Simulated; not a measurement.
# In4B6, a composed functional: a self-consistent calculation at fixed positions

Program: an electronic-structure code (development build), plane waves with its own PAW datasets. The cell is a known structure type with other elements put in, at an estimated volume. It was generated, and needn't be a real material.

## Input

Lengths are in Å, energies in eV and positions fractional. Keys for the starting density, mixing and convergence are left out.

```yaml
crystal:
  lattice:
    - [2.669409, 4.62355, 0.0]
    - [-2.669409, 4.62355, 0.0]
    - [0.0, -3.082367, 4.70605]
  atoms:
    - { symbol: In, position: [0.35731, 0.35731, 0.07193] }
    - { symbol: In, position: [0.14269, 0.14269, 0.42807] }
    - { symbol: In, position: [0.64269, 0.64269, 0.92807] }
    - { symbol: In, position: [0.85731, 0.85731, 0.57193] }
    - { symbol: B, position: [0.548, 0.952, 0.75] }
    - { symbol: B, position: [0.25, 0.548, 0.75] }
    - { symbol: B, position: [0.952, 0.25, 0.75] }
    - { symbol: B, position: [0.452, 0.048, 0.25] }
    - { symbol: B, position: [0.75, 0.452, 0.25] }
    - { symbol: B, position: [0.048, 0.75, 0.25] }
kpoints:
  mp_grid: { grid: [4, 4, 4], shift: [0.0, 0.0, 0.5] }
magnetization:
  spin_polarized: false
scf:
  occupations: { method: fermi_dirac }
  lower_state_search: "off"
hamiltonian:
  pseudopotentials: { kind: paw }
  xc: { exchange: slater, correlation: none }
basis:
  ecutwfc: 420
```

## Result

- Free energy: -22141.2252 eV per cell, -2214.1225 eV per atom (its zero depends on the PAW datasets)
- Energy extrapolated to zero smearing: -22141.1606 eV per cell
- Valence electrons: 70
- k-points at the start of the run: 10
- Spin: not polarised

Electrons near each atom are the smooth valence density's integral over a sphere (radii in Å: In 1.40, B 1.15). The spheres may overlap, only waves up to 11 Å⁻¹ are summed, and the values aren't ionic charges.

| Atom | Electrons |
|---|---|
| In 1 | 12.52 |
| In 2 | 12.52 |
| In 3 | 12.52 |
| In 4 | 12.52 |
| B 5 | 2.97 |
| B 6 | 2.97 |
| B 7 | 2.97 |
| B 8 | 2.97 |
| B 9 | 2.97 |
| B 10 | 2.97 |

Long-wave Fourier components of the smooth valence density, as its integral over the cell times exp(-iG·r), in electrons:

| h k l | d, Å | Re | Im |
|---|---|---|---|
| 1 1 0 | 3.868 | -9.44 | 0.00 |
| 0 1 -1 | 3.868 | -9.44 | 0.00 |
| 1 0 -1 | 3.868 | -9.44 | 0.00 |
| 0 1 1 | 2.805 | -24.6 | 0.00 |
| 1 0 1 | 2.805 | -24.6 | 0.00 |
| 1 1 -2 | 2.805 | -24.6 | 0.00 |
| 1 -1 0 | 2.669 | 23.7 | 0.00 |
| 2 1 -1 | 2.669 | 23.7 | 0.00 |
| 1 2 -1 | 2.669 | 23.7 | 0.00 |
| 0 0 2 | 2.353 | 9.44 | 0.00 |
| 1 -1 1 | 2.322 | -3.90 | 0.00 |
| 1 -1 -1 | 2.322 | 3.90 | 0.00 |
| 2 1 0 | 2.322 | 3.90 | 0.00 |
| 1 2 0 | 2.322 | -3.90 | 0.00 |

This state isn't known to be the ground state.
